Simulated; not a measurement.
# Ni2B2, r2SCAN: a self-consistent calculation at fixed positions

Program: an electronic-structure code (development build), plane waves with its own PAW datasets. The cell is disordered. It was generated, and needn't be a real material.

## Input

Lengths are in Å, energies in eV and positions fractional. Keys for the starting density, mixing and convergence are left out.

```yaml
crystal:
  lattice:
    - [3.281568, 0.089845, -0.053494]
    - [0.548368, 3.569114, 0.070317]
    - [0.405035, -0.08372, 2.995057]
  atoms:
    - { symbol: Ni, position: [0.317285, 0.197228, 0.506452] }
    - { symbol: Ni, position: [0.721813, 0.635076, 0.6398] }
    - { symbol: B, position: [0.181068, 0.61532, 0.051216] }
    - { symbol: B, position: [0.875355, 0.124409, 0.09949] }
kpoints:
  mp_grid: { grid: [6, 5, 6], shift: [0.0, 0.5, 0.5] }
magnetization:
  spin_polarized: false
scf:
  occupations: { method: fermi_dirac }
  lower_state_search: "off"
hamiltonian:
  pseudopotentials: { kind: paw }
  xc: r2scan
basis:
  ecutwfc: 500
```

## Result

- Free energy: -12002.3404 eV per cell, -3000.5851 eV per atom (its zero depends on the PAW datasets)
- Energy extrapolated to zero smearing: -12002.3098 eV per cell
- Valence electrons: 42
- k-points at the start of the run: 90
- Spin: not polarised

Electrons near each atom are the smooth valence density's integral over a sphere (radii in Å: Ni 1.38, B 1.15). The spheres may overlap, only waves up to 11 Å⁻¹ are summed, and the values aren't ionic charges.

| Atom | Electrons |
|---|---|
| Ni 1 | 18.45 |
| Ni 2 | 18.32 |
| B 3 | 2.93 |
| B 4 | 2.83 |

Long-wave Fourier components of the smooth valence density, as the integral over the cell of the density times exp(-iG·r), in electrons:

| h k l | d, Å | Re | Im |
|---|---|---|---|
| 0 1 0 | 3.554 | -5.01 | -2.93 |
| 1 0 0 | 3.208 | -6.57 | 0.71 |
| 0 0 1 | 3.003 | -20.0 | 9.83 |
| 1 1 0 | 2.626 | -19.2 | -7.75 |
| 1 0 1 | 2.332 | -1.52 | 0.89 |
| 0 1 -1 | 2.304 | 7.55 | 11.5 |
| 0 1 1 | 2.284 | -5.44 | -0.43 |
| 1 -1 0 | 2.195 | 17.3 | -12.7 |
| 1 0 -1 | 2.075 | 13.8 | 4.81 |
| 1 1 1 | 2.070 | 22.2 | -1.06 |
| 1 1 -1 | 1.895 | 8.12 | 9.74 |
| 1 -1 1 | 1.849 | -8.29 | 17.0 |
| 0 2 0 | 1.777 | -8.54 | -15.5 |
| 1 -1 -1 | 1.704 | -15.6 | 3.07 |

This state isn't known to be the ground state. Spin polarisation was switched off, and a magnetic state may lie much lower.
